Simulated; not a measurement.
# Ti2H2Tm, PBE0: a self-consistent calculation at fixed positions

Program: an electronic-structure code (development build), plane waves with its own PAW datasets. The cell is a known structure type with other elements put in, at an estimated volume. It was generated, and needn't be a real material.

## Input

Lengths are in Å, energies in eV and positions fractional. Keys for the starting density, mixing and convergence are left out.

```yaml
crystal:
  lattice:
    - [3.869493, 0.0, 0.0]
    - [-1.934747, 3.351081, 0.0]
    - [0.0, 0.0, 3.950483]
  atoms:
    - { symbol: Ti, position: [0.3333, 0.6667, 0.5], spin: 1.0 }
    - { symbol: Ti, position: [0.6666, 0.3333, 0.5], spin: 1.0 }
    - { symbol: H, position: [0.6667, 0.3333, 0.0] }
    - { symbol: H, position: [0.3334, 0.6667, 0.0] }
    - { symbol: Tm, position: [0.0, 0.0, 0.0], spin: 2.0 }
kpoints:
  mp_grid: { grid: [3, 3, 3], shift: [0, 0, 0] }
magnetization:
  spin_polarized: true
scf:
  occupations: { method: fermi_dirac }
hamiltonian:
  pseudopotentials: { kind: paw }
  xc: pbe0
basis:
  ecutwfc: 420
```

## Result

The hybrid ran on the mesh above. Its free energy and density were then corrected to a 5×5×5 mesh, by adding the change that a PBE run showed between the two meshes.

- Free energy: -17936.3943 eV per cell, -3587.2789 eV per atom (its zero depends on the PAW datasets)
- Valence electrons: 49
- Spin: collinear
- Total spin moment of the cell: about 1.4 μB

Electrons near each atom are the smooth valence density's integral over a sphere (radii in Å: Ti 1.40, H 0.66, Tm 1.40). The spheres may overlap, only waves up to 11 Å⁻¹ are summed, and the values aren't ionic charges. The spin moments are the program's own, from other spheres that don't overlap.

| Atom | Electrons | Spin moment, μB |
|---|---|---|
| Ti 1 | 11.76 | -0.14 |
| Ti 2 | 11.76 | -0.14 |
| H 3 | 0.72 | 0.00 |
| H 4 | 0.72 | 0.00 |
| Tm 5 | 21.14 | 2.00 |

Long-wave Fourier components of the smooth valence density, as its integral over the cell times exp(-iG·r), in electrons:

| h k l | d, Å | Re | Im |
|---|---|---|---|
| 0 0 1 | 3.950 | 1.75 | 0.00 |
| 0 1 0 | 3.351 | 7.96 | 0.00 |
| 1 0 0 | 3.351 | 7.93 | 0.00 |
| 1 -1 0 | 3.351 | 7.96 | 0.00 |
| 0 1 1 | 2.555 | 19.8 | 0.00 |
| 0 1 -1 | 2.555 | 19.8 | 0.00 |
| 1 0 1 | 2.555 | 19.8 | 0.00 |
| 1 0 -1 | 2.555 | 19.8 | 0.00 |
| 1 -1 1 | 2.555 | 19.8 | 0.00 |
| 1 -1 -1 | 2.555 | 19.8 | 0.00 |
| 0 0 2 | 1.975 | 21.7 | 0.00 |
| 1 1 0 | 1.935 | 21.1 | 0.00 |
| 1 -2 0 | 1.935 | 21.1 | 0.00 |
| 2 -1 0 | 1.935 | 21.1 | 0.01 |

This state isn't known to be the ground state. A hybrid can settle in a wrong state on a partly filled d or f shell, so these values are doubtful.
